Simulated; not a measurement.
# Er2Al3Si2, PBE: a self-consistent calculation at fixed positions

Program: an electronic-structure code (development build), plane waves with its own PAW datasets. The cell is a known structure type with other elements put in, then strained and with its atoms displaced. It was generated, and needn't be a real material.

## Input

Lengths are in Å, energies in eV and positions fractional. Keys for the starting density, mixing and convergence are left out.

```yaml
crystal:
  lattice:
    - [-0.013237, 3.873377, 0.038844]
    - [4.921789, -1.953365, -0.043284]
    - [1.25863, -0.066439, -6.44325]
  atoms:
    - { symbol: Er, position: [0.613504, 0.235021, 0.677656] }
    - { symbol: Er, position: [0.369837, 0.758553, 0.315325] }
    - { symbol: Al, position: [0.996486, 0.002158, 0.007218] }
    - { symbol: Al, position: [0.296115, 0.623873, 0.858813] }
    - { symbol: Al, position: [0.722789, 0.404611, 0.111408] }
    - { symbol: Si, position: [0.096145, 0.195363, 0.352125] }
    - { symbol: Si, position: [0.897985, 0.817703, 0.627342] }
kpoints:
  mp_grid: { grid: [5, 4, 3], shift: [0.5, 0.5, 0.5] }
magnetization:
  spin_polarized: false
scf:
  occupations: { method: fermi_dirac }
  lower_state_search: "off"
hamiltonian:
  pseudopotentials: { kind: paw }
  xc: pbe
basis:
  ecutwfc: 420
```

## Result

- Free energy: -27059.1904 eV per cell, -3865.5986 eV per atom (its zero depends on the PAW datasets)
- Energy extrapolated to zero smearing: -27058.6681 eV per cell
- Valence electrons: 61
- k-points at the start of the run: 30
- Spin: not polarised

Electrons near each atom are the smooth valence density's integral over a sphere (radii in Å: Er 1.40, Al 1.40, Si 1.40). The spheres may overlap, only waves up to 11 Å⁻¹ are summed, and the values aren't ionic charges.

| Atom | Electrons |
|---|---|
| Er 1 | 20.20 |
| Er 2 | 20.23 |
| Al 3 | 2.20 |
| Al 4 | 2.28 |
| Al 5 | 2.27 |
| Si 6 | 3.66 |
| Si 7 | 3.66 |

Long-wave Fourier components of the smooth valence density, as its integral over the cell times exp(-iG·r), in electrons:

| h k l | d, Å | Re | Im |
|---|---|---|---|
| 0 0 1 | 6.436 | -15.4 | -0.44 |
| 0 1 0 | 4.819 | 3.70 | 0.19 |
| 0 1 1 | 4.282 | 25.2 | 1.11 |
| 1 -1 0 | 3.597 | -21.1 | -0.59 |
| 1 0 0 | 3.590 | -20.0 | -1.13 |
| 0 1 -1 | 3.539 | -27.8 | -0.05 |
| 1 -1 -1 | 3.270 | -10.6 | -0.05 |
| 0 0 2 | 3.218 | -19.5 | -0.99 |
| 1 0 1 | 3.211 | -11.1 | -0.96 |
| 1 0 -1 | 3.064 | 26.9 | 1.05 |
| 1 -1 1 | 3.024 | 26.0 | 1.27 |
| 0 1 2 | 2.958 | -21.4 | -1.46 |
| 1 -1 -2 | 2.515 | 26.2 | -0.36 |
| 1 -2 0 | 2.476 | 15.5 | 0.20 |

This state isn't known to be the ground state.
